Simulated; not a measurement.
# Ru4Er4Ge4, PBE: a self-consistent calculation at fixed positions

Program: an electronic-structure code (development build), plane waves with its own PAW datasets. The cell matches entry 1532096 of the Crystallography Open Database, at 1.022 times its volume per atom.

## Input

Lengths are in Å, energies in eV and positions fractional. Keys for the starting density, mixing and convergence are left out.

```yaml
crystal:
  lattice:
    - [6.997431, 0.0, 0.0]
    - [0.0, 4.36189, 0.0]
    - [0.0, 0.0, 7.317966]
  atoms:
    - { symbol: Ru, position: [0.34547, 0.25, 0.43771] }
    - { symbol: Ru, position: [0.15453, 0.75, 0.93771] }
    - { symbol: Ru, position: [0.84547, 0.25, 0.06229] }
    - { symbol: Ru, position: [0.65453, 0.75, 0.56229] }
    - { symbol: Er, position: [0.00745, 0.25, 0.6919] }
    - { symbol: Er, position: [0.49255, 0.75, 0.1919] }
    - { symbol: Er, position: [0.50745, 0.25, 0.8081] }
    - { symbol: Er, position: [0.99255, 0.75, 0.3081] }
    - { symbol: Ge, position: [0.20722, 0.25, 0.10653] }
    - { symbol: Ge, position: [0.29278, 0.75, 0.60653] }
    - { symbol: Ge, position: [0.70722, 0.25, 0.39347] }
    - { symbol: Ge, position: [0.79278, 0.75, 0.89347] }
kpoints:
  mp_grid: { grid: [3, 4, 3], shift: [0.0, 0.0, 0.0] }
magnetization:
  spin_polarized: false
scf:
  occupations: { method: fermi_dirac }
  lower_state_search: "off"
hamiltonian:
  pseudopotentials: { kind: paw }
  xc: pbe
basis:
  ecutwfc: 420
```

## Result

- Free energy: -89046.1662 eV per cell, -7420.5138 eV per atom (its zero depends on the PAW datasets)
- Energy extrapolated to zero smearing: -89045.0255 eV per cell
- Valence electrons: 208
- k-points at the start of the run: 12
- Spin: not polarised

Electrons near each atom are the smooth valence density's integral over a sphere (radii in Å: Ru 1.40, Er 1.40, Ge 1.40). The spheres may overlap, only waves up to 11 Å⁻¹ are summed, and the values aren't ionic charges.

| Atom | Electrons |
|---|---|
| Ru 1 | 15.27 |
| Ru 2 | 15.27 |
| Ru 3 | 15.27 |
| Ru 4 | 15.27 |
| Er 5 | 20.12 |
| Er 6 | 20.12 |
| Er 7 | 20.12 |
| Er 8 | 20.12 |
| Ge 9 | 13.27 |
| Ge 10 | 13.27 |
| Ge 11 | 13.27 |
| Ge 12 | 13.27 |

Long-wave Fourier components of the smooth valence density, as its integral over the cell times exp(-iG·r), in electrons:

| h k l | d, Å | Re | Im |
|---|---|---|---|
| 1 0 1 | 5.058 | 11.3 | 0.00 |
| 1 0 -1 | 5.058 | 11.3 | 0.00 |
| 0 1 1 | 3.747 | 17.2 | 0.00 |
| 0 1 -1 | 3.747 | -17.2 | 0.00 |
| 0 0 2 | 3.659 | -6.65 | 0.00 |
| 2 0 0 | 3.499 | 11.3 | 0.00 |
| 1 1 1 | 3.303 | 2.33 | 0.00 |
| 1 1 -1 | 3.303 | 2.33 | 0.00 |
| 1 -1 1 | 3.303 | -2.33 | 0.00 |
| 1 -1 -1 | 3.303 | -2.33 | 0.00 |
| 1 0 2 | 3.242 | -15.7 | 0.00 |
| 1 0 -2 | 3.242 | 15.7 | 0.00 |
| 2 0 1 | 3.156 | 6.95 | 0.00 |
| 2 0 -1 | 3.156 | -6.95 | 0.00 |

This state isn't known to be the ground state.
